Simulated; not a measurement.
# I6Li2Pb2, LDA: a self-consistent calculation at fixed positions

Program: an electronic-structure code (development build), plane waves with its own PAW datasets. The cell is a known structure type with other elements put in, at an estimated volume. It was generated, and needn't be a real material.

## Input

Lengths are in Å, energies in eV and positions fractional. Keys for the starting density, mixing and convergence are left out.

```yaml
crystal:
  lattice:
    - [4.49635, 0.0, 0.0]
    - [2.248175, -7.235478, 0.0]
    - [0.0, 0.0, -11.527183]
  atoms:
    - { symbol: I, position: [0.9224, 0.1552, 0.75] }
    - { symbol: I, position: [0.0776, 0.8448, 0.25] }
    - { symbol: Li, position: [0.2489, 0.5022, 0.75] }
    - { symbol: Li, position: [0.7511, 0.4978, 0.25] }
    - { symbol: I, position: [0.6436, 0.7128, 0.9435] }
    - { symbol: I, position: [0.3564, 0.2872, 0.4435] }
    - { symbol: I, position: [0.3564, 0.2872, 0.0565] }
    - { symbol: I, position: [0.6436, 0.7128, 0.5565] }
    - { symbol: Pb, position: [0.0, 0.0, 0.0] }
    - { symbol: Pb, position: [0.0, 0.0, 0.5] }
kpoints:
  mp_grid: { grid: [4, 3, 2], shift: [0.5, 0.0, 0.0] }
magnetization:
  spin_polarized: false
scf:
  occupations: { method: fermi_dirac }
  lower_state_search: "off"
hamiltonian:
  pseudopotentials: { kind: paw }
  xc: lda
basis:
  ecutwfc: 420
```

## Result

- Free energy: -67750.1387 eV per cell, -6775.0139 eV per atom (its zero depends on the PAW datasets)
- Energy extrapolated to zero smearing: -67750.1387 eV per cell
- Valence electrons: 136
- k-points at the start of the run: 12
- Spin: not polarised

Electrons near each atom are the smooth valence density's integral over a sphere (radii in Å: I 1.40, Li 1.40, Pb 1.40). The spheres may overlap, only waves up to 11 Å⁻¹ are summed, and the values aren't ionic charges.

| Atom | Electrons |
|---|---|
| I 1 | 15.10 |
| I 2 | 15.10 |
| Li 3 | 2.15 |
| Li 4 | 2.15 |
| I 5 | 15.09 |
| I 6 | 15.09 |
| I 7 | 15.09 |
| I 8 | 15.09 |
| Pb 9 | 11.90 |
| Pb 10 | 11.90 |

Long-wave Fourier components of the smooth valence density, as its integral over the cell times exp(-iG·r), in electrons:

| h k l | d, Å | Re | Im |
|---|---|---|---|
| 0 1 0 | 7.236 | 22.5 | 0.00 |
| 0 1 1 | 6.128 | 4.46 | 0.00 |
| 0 1 -1 | 6.128 | -4.46 | 0.00 |
| 0 0 2 | 5.764 | 33.1 | 0.00 |
| 0 1 2 | 4.508 | 0.20 | 0.00 |
| 0 1 -2 | 4.508 | 0.20 | 0.00 |
| 1 0 0 | 4.294 | 10.4 | 0.00 |
| 1 1 0 | 4.294 | 10.4 | 0.00 |
| 1 0 1 | 4.024 | -21.4 | 0.00 |
| 1 0 -1 | 4.024 | 21.4 | 0.00 |
| 1 1 1 | 4.024 | 21.4 | 0.00 |
| 1 1 -1 | 4.024 | -21.4 | 0.00 |
| 0 2 0 | 3.618 | -29.1 | 0.00 |
| 0 2 1 | 3.452 | 28.1 | 0.00 |

This state isn't known to be the ground state.
